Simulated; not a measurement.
# U2S2O2, PBE: a self-consistent calculation at fixed positions

Program: an electronic-structure code (development build), plane waves with its own PAW datasets. The cell matches entry 1563682 of the Crystallography Open Database, at 1.023 times its volume per atom.

## Input

Lengths are in Å, energies in eV and positions fractional. Keys for the starting density, mixing and convergence are left out.

```yaml
crystal:
  lattice:
    - [3.865557, 0.0, 0.0]
    - [0.0, 3.865557, 0.0]
    - [0.0, 0.0, 6.74981]
  atoms:
    - { symbol: U, position: [0.25, 0.25, 0.2013] }
    - { symbol: U, position: [0.75, 0.75, 0.7987] }
    - { symbol: S, position: [0.25, 0.25, 0.6355] }
    - { symbol: S, position: [0.75, 0.75, 0.3645] }
    - { symbol: O, position: [0.75, 0.25, 0.0] }
    - { symbol: O, position: [0.25, 0.75, 0.0] }
kpoints:
  mp_grid: { grid: [5, 5, 3], shift: [0.0, 0.0, 0.5] }
magnetization:
  spin_polarized: false
scf:
  occupations: { method: fermi_dirac }
  lower_state_search: "off"
hamiltonian:
  pseudopotentials: { kind: paw }
  xc: pbe
basis:
  ecutwfc: 420
```

## Result

- Free energy: -31128.9430 eV per cell, -5188.1572 eV per atom (its zero depends on the PAW datasets)
- Energy extrapolated to zero smearing: -31128.6367 eV per cell
- Valence electrons: 52
- k-points at the start of the run: 12
- Spin: not polarised

Electrons near each atom are the smooth valence density's integral over a sphere (radii in Å: U 1.40, S 1.32, O 0.95). The spheres may overlap, only waves up to 11 Å⁻¹ are summed, and the values aren't ionic charges.

| Atom | Electrons |
|---|---|
| U 1 | 10.84 |
| U 2 | 10.84 |
| S 3 | 5.38 |
| S 4 | 5.38 |
| O 5 | 5.71 |
| O 6 | 5.71 |

Long-wave Fourier components of the smooth valence density, as the integral over the cell of the density times exp(-iG·r), in electrons:

| h k l | d, Å | Re | Im |
|---|---|---|---|
| 0 0 1 | 6.750 | 11.3 | 0.00 |
| 0 0 2 | 3.375 | -2.02 | 0.00 |
| 0 1 1 | 3.354 | -7.53 | 0.00 |
| 0 1 -1 | 3.354 | 7.53 | 0.00 |
| 1 0 1 | 3.354 | -7.53 | 0.00 |
| 1 0 -1 | 3.354 | 7.53 | 0.00 |
| 1 1 0 | 2.733 | -5.22 | 0.00 |
| 1 -1 0 | 2.733 | 5.22 | 0.00 |
| 0 1 2 | 2.542 | -8.33 | 0.00 |
| 0 1 -2 | 2.542 | 8.33 | 0.00 |
| 1 0 2 | 2.542 | -8.33 | 0.00 |
| 1 0 -2 | 2.542 | 8.33 | 0.00 |
| 1 1 1 | 2.534 | 7.96 | 0.00 |
| 1 1 -1 | 2.534 | 7.96 | 0.00 |

This state isn't known to be the ground state.
